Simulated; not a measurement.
# I2NC5H3, r2SCAN: a self-consistent calculation at fixed positions

Program: an electronic-structure code (development build), plane waves with its own PAW datasets. The cell is strained, with displaced atoms. It was generated, and needn't be a real material.

## Input

Lengths are in Å, energies in eV and positions fractional. Keys for the starting density, mixing and convergence are left out.

```yaml
crystal:
  lattice:
    - [-3.465605, -0.030569, 3.190048]
    - [3.559283, 8.0e-05, 3.292919]
    - [0.085153, 8.79024, 3.19963]
  atoms:
    - { symbol: I, position: [0.020281, 0.030856, 0.652023] }
    - { symbol: I, position: [0.695702, 0.69175, 0.339776] }
    - { symbol: "N", position: [0.774537, 0.774713, 0.023191] }
    - { symbol: C, position: [0.74005, 0.754472, 0.862347] }
    - { symbol: C, position: [0.593661, 0.597278, 0.145986] }
    - { symbol: C, position: [0.507572, 0.527454, 0.841015] }
    - { symbol: C, position: [0.351093, 0.343062, 0.137199] }
    - { symbol: H, position: [0.512671, 0.498065, 0.755661] }
    - { symbol: H, position: [0.258135, 0.263264, 0.251083] }
    - { symbol: C, position: [0.338665, 0.318465, 0.998739] }
    - { symbol: H, position: [0.158407, 0.166593, 0.999829] }
kpoints:
  mp_grid: { grid: [4, 4, 2], shift: [0.5, 0.5, 0.5] }
magnetization:
  spin_polarized: false
scf:
  occupations: { method: methfessel_paxton, width: 0.0106 }
  lower_state_search: "off"
hamiltonian:
  pseudopotentials: { kind: paw }
  xc: r2scan
basis:
  ecutwfc: 500
```

## Result

- Free energy: -16740.1894 eV per cell, -1521.8354 eV per atom (its zero depends on the PAW datasets)
- Energy extrapolated to zero smearing: -16740.1894 eV per cell
- Valence electrons: 62
- k-points at the start of the run: 16
- Spin: not polarised

Electrons near each atom are the smooth valence density's integral over a sphere (radii in Å: I 1.40, N 1.02, C 1.06, H 0.66). The spheres may overlap, only waves up to 11 Å⁻¹ are summed, and the values aren't ionic charges.

| Atom | Electrons |
|---|---|
| I 1 | 15.06 |
| I 2 | 15.11 |
| N 3 | 5.17 |
| C 4 | 3.82 |
| C 5 | 4.29 |
| C 6 | 4.39 |
| C 7 | 4.48 |
| H 8 | 1.26 |
| H 9 | 0.95 |
| C 10 | 4.49 |
| H 11 | 0.88 |

Long-wave Fourier components of the smooth valence density, as its integral over the cell times exp(-iG·r), in electrons:

| h k l | d, Å | Re | Im |
|---|---|---|---|
| 0 0 1 | 8.805 | 1.01 | -0.92 |
| 0 1 0 | 4.662 | -0.06 | 12.4 |
| 0 1 1 | 4.660 | -0.45 | 11.6 |
| 1 0 0 | 4.551 | -0.38 | 13.2 |
| 1 0 1 | 4.522 | -1.60 | 10.6 |
| 0 0 2 | 4.402 | -6.64 | -1.82 |
| 0 1 -1 | 3.733 | -16.5 | -15.5 |
| 0 1 2 | 3.729 | -14.5 | -17.3 |
| 1 0 -1 | 3.690 | -16.8 | -15.7 |
| 1 0 2 | 3.643 | -13.6 | -17.1 |
| 1 -1 0 | 3.511 | 41.3 | 0.61 |
| 1 -1 -1 | 3.272 | 1.95 | 0.43 |
| 1 -1 1 | 3.252 | -0.45 | -1.03 |
| 1 1 1 | 3.240 | -8.97 | 25.3 |

This state isn't known to be the ground state.
